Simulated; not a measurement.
# WFeBa2O6, r2SCAN: a self-consistent calculation at fixed positions

Program: an electronic-structure code (development build), plane waves with its own PAW datasets. The cell is a slab in vacuum. It was generated, and needn't be a real material.

## Input

Lengths are in Å, energies in eV and positions fractional. Keys for the starting density, mixing and convergence are left out.

```yaml
crystal:
  lattice:
    - [5.600096, 0.0, 0.0]
    - [0.212399, -5.707033, 0.0]
    - [0.0, 0.0, 10.975931]
  atoms:
    - { symbol: W, position: [0.875533, 0.099323, 0.0793], spin: 1.0 }
    - { symbol: Fe, position: [0.345408, 0.602428, 0.085004], spin: -4.0 }
    - { symbol: Ba, position: [0.39392, 0.137923, 0.259081] }
    - { symbol: Ba, position: [0.905514, 0.650988, 0.274859] }
    - { symbol: O, position: [0.117229, 0.347781, 0.082999] }
    - { symbol: O, position: [0.122492, 0.850853, 0.083008] }
    - { symbol: O, position: [0.659406, 0.885635, 0.064159] }
    - { symbol: O, position: [0.65507, 0.371, 0.068788] }
    - { symbol: O, position: [0.916454, 0.128663, 0.255006] }
    - { symbol: O, position: [0.400815, 0.64976, 0.27206] }
kpoints:
  mp_grid: { grid: [3, 3, 1], shift: [0.5, 0.5, 0.0] }
magnetization:
  spin_polarized: true
scf:
  occupations: { method: fermi_dirac }
hamiltonian:
  pseudopotentials: { kind: paw }
  xc: r2scan
basis:
  ecutwfc: 500
```

## Result

- Free energy: -30228.8861 eV per cell, -3022.8886 eV per atom (its zero depends on the PAW datasets)
- Energy extrapolated to zero smearing: -30228.8587 eV per cell
- Valence electrons: 86
- k-points at the start of the run: 5
- Spin: collinear
- Total spin moment of the cell: about -4.0 μB

Electrons near each atom are the smooth valence density's integral over a sphere (radii in Å: W 1.40, Fe 1.40, Ba 1.40, O 0.95). The spheres may overlap, only waves up to 11 Å⁻¹ are summed, and the values aren't ionic charges. The spin moments are the program's own, from other spheres that don't overlap.

| Atom | Electrons | Spin moment, μB |
|---|---|---|
| W 1 | 13.35 | 0.13 |
| Fe 2 | 15.56 | -3.44 |
| Ba 3 | 7.37 | 0.00 |
| Ba 4 | 7.36 | 0.00 |
| O 5 | 5.73 | -0.14 |
| O 6 | 5.78 | -0.12 |
| O 7 | 5.79 | -0.04 |
| O 8 | 5.68 | -0.05 |
| O 9 | 5.71 | 0.02 |
| O 10 | 5.60 | -0.13 |

Long-wave Fourier components of the smooth valence density, as its integral over the cell times exp(-iG·r), in electrons:

| h k l | d, Å | Re | Im |
|---|---|---|---|
| 0 0 1 | 10.976 | 43.3 | -54.7 |
| 0 1 0 | 5.707 | -0.96 | 2.44 |
| 1 0 0 | 5.596 | 2.38 | -3.14 |
| 0 0 2 | 5.488 | 1.18 | -34.8 |
| 0 1 1 | 5.064 | 0.89 | 0.61 |
| 0 1 -1 | 5.064 | -2.58 | -0.24 |
| 1 0 1 | 4.986 | -1.83 | -2.97 |
| 1 0 -1 | 4.986 | 4.51 | 0.33 |
| 1 1 0 | 4.072 | 21.5 | 5.65 |
| 0 1 2 | 3.956 | -1.71 | 1.56 |
| 0 1 -2 | 3.956 | -1.44 | -1.10 |
| 1 -1 0 | 3.923 | 1.43 | 21.7 |
| 1 0 2 | 3.918 | -3.73 | -0.19 |
| 1 0 -2 | 3.918 | 2.96 | 2.97 |

This state isn't known to be the ground state.
